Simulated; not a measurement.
# Zr2V4, r2SCAN: a self-consistent calculation at fixed positions

Program: an electronic-structure code (development build), plane waves with its own PAW datasets. The cell is a known structure type with other elements put in, then strained and with its atoms displaced. It was generated, and needn't be a real material.

## Input

Lengths are in Å, energies in eV and positions fractional. Keys for the starting density, mixing and convergence are left out.

```yaml
crystal:
  lattice:
    - [-0.002893, 3.691899, 3.662079]
    - [3.703625, 0.004251, 3.654935]
    - [3.690594, 3.671724, 0.017282]
  atoms:
    - { symbol: Zr, position: [0.991985, 0.005295, 0.027034] }
    - { symbol: Zr, position: [0.23982, 0.271581, 0.237043] }
    - { symbol: V, position: [0.610694, 0.609339, 0.639221] }
    - { symbol: V, position: [0.130857, 0.618526, 0.624999] }
    - { symbol: V, position: [0.625923, 0.610696, 0.138629] }
    - { symbol: V, position: [0.626516, 0.125354, 0.605124] }
kpoints:
  mp_grid: { grid: [4, 4, 4], shift: [0.0, 0.0, 0.0] }
magnetization:
  spin_polarized: false
scf:
  occupations: { method: fermi_dirac, width: 0.026 }
  lower_state_search: "off"
hamiltonian:
  pseudopotentials: { kind: paw }
  xc: r2scan
basis:
  ecutwfc: 500
```

## Result

- Free energy: -20057.6248 eV per cell, -3342.9375 eV per atom (its zero depends on the PAW datasets)
- Energy extrapolated to zero smearing: -20057.6107 eV per cell
- Valence electrons: 76
- k-points at the start of the run: 36
- Spin: not polarised

Electrons near each atom are the smooth valence density's integral over a sphere (radii in Å: Zr 1.40, V 1.40). The spheres may overlap, only waves up to 11 Å⁻¹ are summed, and the values aren't ionic charges.

| Atom | Electrons |
|---|---|
| Zr 1 | 10.11 |
| Zr 2 | 10.12 |
| V 3 | 12.42 |
| V 4 | 12.43 |
| V 5 | 12.46 |
| V 6 | 12.44 |

Long-wave Fourier components of the smooth valence density, as its integral over the cell times exp(-iG·r), in electrons:

| h k l | d, Å | Re | Im |
|---|---|---|---|
| 1 0 0 | 4.256 | -6.56 | 5.89 |
| 1 1 1 | 4.252 | -6.33 | -7.66 |
| 0 1 0 | 4.245 | -9.03 | 4.32 |
| 0 0 1 | 4.225 | -6.57 | 3.97 |
| 0 1 1 | 3.699 | -0.88 | -1.15 |
| 1 0 1 | 3.680 | 2.39 | -1.92 |
| 1 1 0 | 3.650 | 2.71 | 0.84 |
| 1 -1 0 | 2.614 | 9.76 | 1.23 |
| 1 1 2 | 2.603 | 9.39 | 1.25 |
| 1 2 1 | 2.602 | 9.86 | -2.76 |
| 2 1 1 | 2.600 | 9.90 | -0.56 |
| 1 0 -1 | 2.594 | 9.54 | 0.98 |
| 0 1 -1 | 2.583 | 9.62 | 0.94 |
| 0 2 1 | 2.229 | 12.5 | 12.8 |

This state isn't known to be the ground state.
